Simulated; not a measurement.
# Au8Sr4Si7, PBE: a self-consistent calculation at fixed positions

Program: an electronic-structure code (development build), plane waves with its own PAW datasets. The cell is a crystal's, with a point defect. It was generated, and needn't be a real material.

## Input

Lengths are in Å, energies in eV and positions fractional. Keys for the starting density, mixing and convergence are left out.

```yaml
crystal:
  lattice:
    - [-2.324843, 2.238491, 5.29729]
    - [6.635993, 2.131943, 5.19731]
    - [2.218295, 6.387194, -5.201731]
  atoms:
    - { symbol: Au, position: [0.003857, 0.131325, 0.615887] }
    - { symbol: Au, position: [0.488983, 0.626542, 0.629335] }
    - { symbol: Au, position: [0.492766, 0.117403, 0.128346] }
    - { symbol: Au, position: [0.989833, 0.614325, 0.133655] }
    - { symbol: Au, position: [0.003849, 0.37186, 0.866844] }
    - { symbol: Au, position: [0.513843, 0.874252, 0.871994] }
    - { symbol: Au, position: [0.518011, 0.363335, 0.382338] }
    - { symbol: Au, position: [0.007826, 0.873845, 0.385829] }
    - { symbol: Sr, position: [0.009234, 0.997209, 0.983708] }
    - { symbol: Sr, position: [0.490972, 0.504904, 0.98467] }
    - { symbol: Sr, position: [0.511572, 0.958324, 0.509186] }
    - { symbol: Sr, position: [0.992282, 0.498433, 0.494361] }
    - { symbol: Si, position: [0.844645, 0.180051, 0.3097] }
    - { symbol: Si, position: [0.385438, 0.689085, 0.318616] }
    - { symbol: Si, position: [0.365999, 0.171594, 0.825253] }
    - { symbol: Si, position: [0.885101, 0.682182, 0.826672] }
    - { symbol: Si, position: [0.151663, 0.32153, 0.178802] }
    - { symbol: Si, position: [0.622606, 0.821862, 0.173262] }
    - { symbol: Si, position: [0.146843, 0.812761, 0.671569] }
kpoints:
  mp_grid: { grid: [4, 3, 3], shift: [0.0, 0.0, 0.5] }
magnetization:
  spin_polarized: false
scf:
  occupations: { method: cold, width: 0.0424 }
  lower_state_search: "off"
hamiltonian:
  pseudopotentials: { kind: paw }
  xc: pbe
basis:
  ecutwfc: 420
```

## Result

- Free energy: -123828.5007 eV per cell, -6517.2895 eV per atom (its zero depends on the PAW datasets)
- Energy extrapolated to zero smearing: -123828.5005 eV per cell
- Valence electrons: 220
- k-points at the start of the run: 19
- Spin: not polarised

Electrons near each atom are the smooth valence density's integral over a sphere (radii in Å: Au 1.40, Sr 1.40, Si 1.40). The spheres may overlap, only waves up to 11 Å⁻¹ are summed, and the values aren't ionic charges.

| Atom | Electrons |
|---|---|
| Au 1 | 17.99 |
| Au 2 | 18.01 |
| Au 3 | 18.16 |
| Au 4 | 18.05 |
| Au 5 | 17.96 |
| Au 6 | 18.13 |
| Au 7 | 17.93 |
| Au 8 | 18.10 |
| Sr 9 | 8.04 |
| Sr 10 | 8.04 |
| Sr 11 | 8.09 |
| Sr 12 | 8.05 |
| Si 13 | 3.55 |
| Si 14 | 3.31 |
| Si 15 | 3.54 |
| Si 16 | 3.40 |
| Si 17 | 3.52 |
| Si 18 | 3.53 |
| Si 19 | 3.69 |

Long-wave Fourier components of the smooth valence density, as its integral over the cell times exp(-iG·r), in electrons:

| h k l | d, Å | Re | Im |
|---|---|---|---|
| 0 1 0 | 8.174 | 1.77 | 4.29 |
| 0 0 1 | 7.917 | -1.84 | -0.28 |
| 0 1 1 | 6.139 | -4.12 | -1.04 |
| 1 0 -1 | 5.572 | -6.28 | -0.89 |
| 1 1 0 | 5.490 | -5.01 | -5.29 |
| 1 0 0 | 5.468 | 1.13 | -1.36 |
| 0 1 -1 | 5.322 | 2.35 | -2.29 |
| 1 1 -1 | 5.247 | -101 | 0.86 |
| 1 -1 -1 | 4.152 | 22.4 | -4.16 |
| 0 2 0 | 4.087 | 13.7 | 1.67 |
| 1 1 1 | 4.018 | 9.60 | 1.41 |
| 1 2 0 | 3.989 | -0.33 | -0.34 |
| 1 0 -2 | 3.988 | 4.82 | 0.46 |
| 1 -1 0 | 3.964 | -1.85 | 3.48 |

This state isn't known to be the ground state.
